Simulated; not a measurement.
# O8Hg2S2, r2SCAN with spin-orbit coupling: a self-consistent calculation at fixed positions

Program: an electronic-structure code (development build), plane waves with its own PAW datasets. The cell is strained, with displaced atoms. It was generated, and needn't be a real material.

## Input

Lengths are in Å, energies in eV and positions fractional. Keys for the starting density, mixing and convergence are left out.

```yaml
crystal:
  lattice:
    - [4.8971, -0.059674, -0.012162]
    - [-0.060123, 4.75672, 0.001464]
    - [-0.016726, 0.001998, 6.564258]
  atoms:
    - { symbol: O, position: [0.705026, 0.057957, 0.001998] }
    - { symbol: O, position: [0.299242, 0.561234, 0.503586] }
    - { symbol: O, position: [0.366634, 0.688162, 0.000124] }
    - { symbol: O, position: [0.633126, 0.175396, 0.499207] }
    - { symbol: O, position: [0.811357, 0.655562, 0.194087] }
    - { symbol: O, position: [0.813215, 0.650869, 0.815825] }
    - { symbol: O, position: [0.189889, 0.155545, 0.68963] }
    - { symbol: O, position: [0.192546, 0.149139, 0.30958] }
    - { symbol: Hg, position: [0.173567, 0.250829, 0.000393] }
    - { symbol: Hg, position: [0.826221, 0.747217, 0.494705] }
    - { symbol: S, position: [0.677537, 0.755921, 0.002573] }
    - { symbol: S, position: [0.32141, 0.250202, 0.493405] }
kpoints:
  mp_grid: { grid: [4, 4, 3], shift: [0.0, 0.5, 0.0] }
magnetization:
  noncollinear: true
  spin_orbit: true
scf:
  occupations: { method: fermi_dirac }
hamiltonian:
  pseudopotentials: { kind: paw_fr }
  xc: r2scan
basis:
  ecutwfc: 500
```

## Result

- Free energy: -33956.6488 eV per cell, -2829.7207 eV per atom (its zero depends on the PAW datasets)
- Energy extrapolated to zero smearing: -33956.6488 eV per cell
- Valence electrons: 100
- k-points at the start of the run: 24
- Spin: spinor wavefunctions, with every site's spin moment under 0.01 μB

Electrons near each atom are the smooth valence density's integral over a sphere (radii in Å: O 0.95, Hg 1.40, S 1.32). The spheres may overlap, only waves up to 11 Å⁻¹ are summed, and the values aren't ionic charges.

| Atom | Electrons |
|---|---|
| O 1 | 6.01 |
| O 2 | 5.93 |
| O 3 | 5.85 |
| O 4 | 5.82 |
| O 5 | 5.98 |
| O 6 | 5.95 |
| O 7 | 5.95 |
| O 8 | 6.04 |
| Hg 9 | 18.48 |
| Hg 10 | 18.50 |
| S 11 | 9.86 |
| S 12 | 9.73 |

Long-wave Fourier components of the smooth valence density, as the integral over the cell of the density times exp(-iG·r), in electrons:

| h k l | d, Å | Re | Im |
|---|---|---|---|
| 0 0 1 | 6.564 | 0.05 | -0.98 |
| 1 0 0 | 4.896 | 9.14 | -0.04 |
| 0 1 0 | 4.756 | 0.24 | 0.33 |
| 1 0 -1 | 3.934 | -0.38 | -11.2 |
| 1 0 1 | 3.915 | 0.88 | -11.4 |
| 0 1 1 | 3.852 | 1.87 | -11.8 |
| 0 1 -1 | 3.850 | 0.70 | -11.0 |
| 1 -1 0 | 3.454 | 33.5 | 1.37 |
| 1 1 0 | 3.370 | -33.8 | 1.29 |
| 0 0 2 | 3.282 | 36.8 | 1.04 |
| 1 -1 -1 | 3.062 | -0.92 | 16.9 |
| 1 -1 1 | 3.052 | -1.89 | 15.7 |
| 1 1 -1 | 3.002 | -1.53 | -16.3 |
| 1 1 1 | 2.994 | -1.14 | -15.1 |

This state isn't known to be the ground state.
